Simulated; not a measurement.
# Pt2Ga4, PBE with spin-orbit coupling: a self-consistent calculation at fixed positions

Program: an electronic-structure code (development build), plane waves with its own PAW datasets. The cell is strained, with displaced atoms. It was generated, and needn't be a real material.

## Input

Lengths are in Å, energies in eV and positions fractional. Keys for the starting density, mixing and convergence are left out.

```yaml
crystal:
  lattice:
    - [-2.896028, -0.01421, 2.920533]
    - [2.920634, -0.026198, 2.945139]
    - [-0.011988, 5.708792, -0.040407]
  atoms:
    - { symbol: Pt, position: [0.016384, 0.00554, 0.99923] }
    - { symbol: Pt, position: [0.507716, 0.514275, 0.514907] }
    - { symbol: Ga, position: [0.003745, 0.50154, 0.24252] }
    - { symbol: Ga, position: [0.519501, 0.982776, 0.757528] }
    - { symbol: Ga, position: [0.009135, 0.495003, 0.759479] }
    - { symbol: Ga, position: [0.512713, 0.973302, 0.239734] }
kpoints:
  mp_grid: { grid: [5, 4, 3], shift: [0.0, 0.0, 0.0] }
magnetization:
  noncollinear: true
  spin_orbit: true
scf:
  occupations: { method: fermi_dirac }
hamiltonian:
  pseudopotentials: { kind: paw_fr }
  xc: pbe
basis:
  ecutwfc: 420
```

## Result

- Free energy: -40250.2880 eV per cell, -6708.3813 eV per atom (its zero depends on the PAW datasets)
- Energy extrapolated to zero smearing: -40250.2476 eV per cell
- Valence electrons: 88
- k-points at the start of the run: 31
- Spin: spinor wavefunctions, with every site's spin moment under 0.01 μB

Electrons near each atom are the smooth valence density's integral over a sphere (radii in Å: Pt 1.40, Ga 1.40). The spheres may overlap, only waves up to 11 Å⁻¹ are summed, and the values aren't ionic charges.

| Atom | Electrons |
|---|---|
| Pt 1 | 17.50 |
| Pt 2 | 17.38 |
| Ga 3 | 12.29 |
| Ga 4 | 12.43 |
| Ga 5 | 12.40 |
| Ga 6 | 12.31 |

Long-wave Fourier components of the smooth valence density, as its integral over the cell times exp(-iG·r), in electrons:

| h k l | d, Å | Re | Im |
|---|---|---|---|
| 0 0 1 | 5.708 | 2.57 | 1.54 |
| 0 1 0 | 4.147 | -0.15 | 3.41 |
| 1 0 0 | 4.113 | 0.04 | 0.52 |
| 0 1 -1 | 3.376 | 23.1 | -0.41 |
| 1 0 -1 | 3.348 | 23.8 | -0.68 |
| 0 1 1 | 3.335 | 24.6 | -2.34 |
| 1 0 1 | 3.326 | 23.4 | -2.78 |
| 1 1 0 | 2.933 | -14.7 | -3.08 |
| 1 -1 0 | 2.908 | -14.0 | 4.88 |
| 0 0 2 | 2.854 | -14.5 | -1.92 |
| 1 1 -1 | 2.623 | -1.13 | -0.86 |
| 1 -1 1 | 2.596 | -2.30 | 0.14 |
| 1 1 1 | 2.594 | -2.45 | 0.90 |
| 1 -1 -1 | 2.587 | -1.25 | -1.67 |

This state isn't known to be the ground state.
